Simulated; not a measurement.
# F6KRb2Bi, a composed functional: a self-consistent calculation at fixed positions

Program: an electronic-structure code (development build), plane waves with its own PAW datasets. The cell is disordered. It was generated, and needn't be a real material.

## Input

Lengths are in Å, energies in eV and positions fractional. Keys for the starting density, mixing and convergence are left out.

```yaml
crystal:
  lattice:
    - [5.375604, -0.723189, -3.907193]
    - [0.642695, 6.727676, 0.966053]
    - [1.42574, 0.552471, 4.958057]
  atoms:
    - { symbol: F, position: [0.217344, 0.14322, 0.720044] }
    - { symbol: F, position: [0.170621, 0.945082, 0.544157] }
    - { symbol: F, position: [0.760493, 0.457618, 0.114804] }
    - { symbol: F, position: [0.982651, 0.763798, 0.399116] }
    - { symbol: F, position: [0.000549, 0.144057, 0.256835] }
    - { symbol: F, position: [0.067511, 0.987395, 0.004622] }
    - { symbol: K, position: [0.934308, 0.392692, 0.732487] }
    - { symbol: Rb, position: [0.427598, 0.624869, 0.608622] }
    - { symbol: Rb, position: [0.443271, 0.191887, 0.270122] }
    - { symbol: Bi, position: [0.70714, 0.965482, 0.979668] }
kpoints:
  mp_grid: { grid: [3, 3, 4], shift: [0.5, 0.5, 0.0] }
magnetization:
  spin_polarized: false
scf:
  occupations: { method: fermi_dirac }
  lower_state_search: "off"
hamiltonian:
  pseudopotentials: { kind: paw }
  xc:
    exchange: { pbe: { weight: 1.0, kappa: 0.637, mu: 0.2287 } }
    correlation: pbe
basis:
  ecutwfc: 420
```

## Result

- Free energy: -25323.5110 eV per cell, -2532.3511 eV per atom (its zero depends on the PAW datasets)
- Energy extrapolated to zero smearing: -25323.4008 eV per cell
- Valence electrons: 84
- k-points at the start of the run: 19
- Spin: not polarised

Electrons near each atom are the smooth valence density's integral over a sphere (radii in Å: F 0.96, K 1.40, Rb 1.40, Bi 1.40). The spheres may overlap, only waves up to 11 Å⁻¹ are summed, and the values aren't ionic charges.

| Atom | Electrons |
|---|---|
| F 1 | 6.58 |
| F 2 | 6.54 |
| F 3 | 6.62 |
| F 4 | 6.58 |
| F 5 | 6.61 |
| F 6 | 6.63 |
| K 7 | 7.84 |
| Rb 8 | 7.46 |
| Rb 9 | 7.48 |
| Bi 10 | 12.58 |

Long-wave Fourier components of the smooth valence density, as its integral over the cell times exp(-iG·r), in electrons:

| h k l | d, Å | Re | Im |
|---|---|---|---|
| 0 1 0 | 6.579 | 19.3 | -6.66 |
| 1 0 0 | 6.263 | 15.1 | 1.79 |
| 0 0 1 | 4.716 | 3.21 | -0.80 |
| 1 -1 0 | 4.589 | 10.1 | -7.47 |
| 1 0 -1 | 4.569 | -8.81 | 21.2 |
| 1 1 0 | 4.485 | 5.17 | -10.1 |
| 0 1 1 | 4.369 | 6.02 | -9.82 |
| 1 -1 -1 | 4.294 | 10.2 | 12.6 |
| 0 1 -1 | 3.456 | 8.39 | -3.72 |
| 1 1 -1 | 3.375 | -12.6 | 6.43 |
| 0 2 0 | 3.290 | 12.1 | -1.48 |
| 1 0 1 | 3.279 | 6.34 | 15.7 |
| 1 1 1 | 3.138 | 4.66 | -1.86 |
| 2 0 -1 | 3.133 | -12.9 | 2.35 |

This state isn't known to be the ground state.
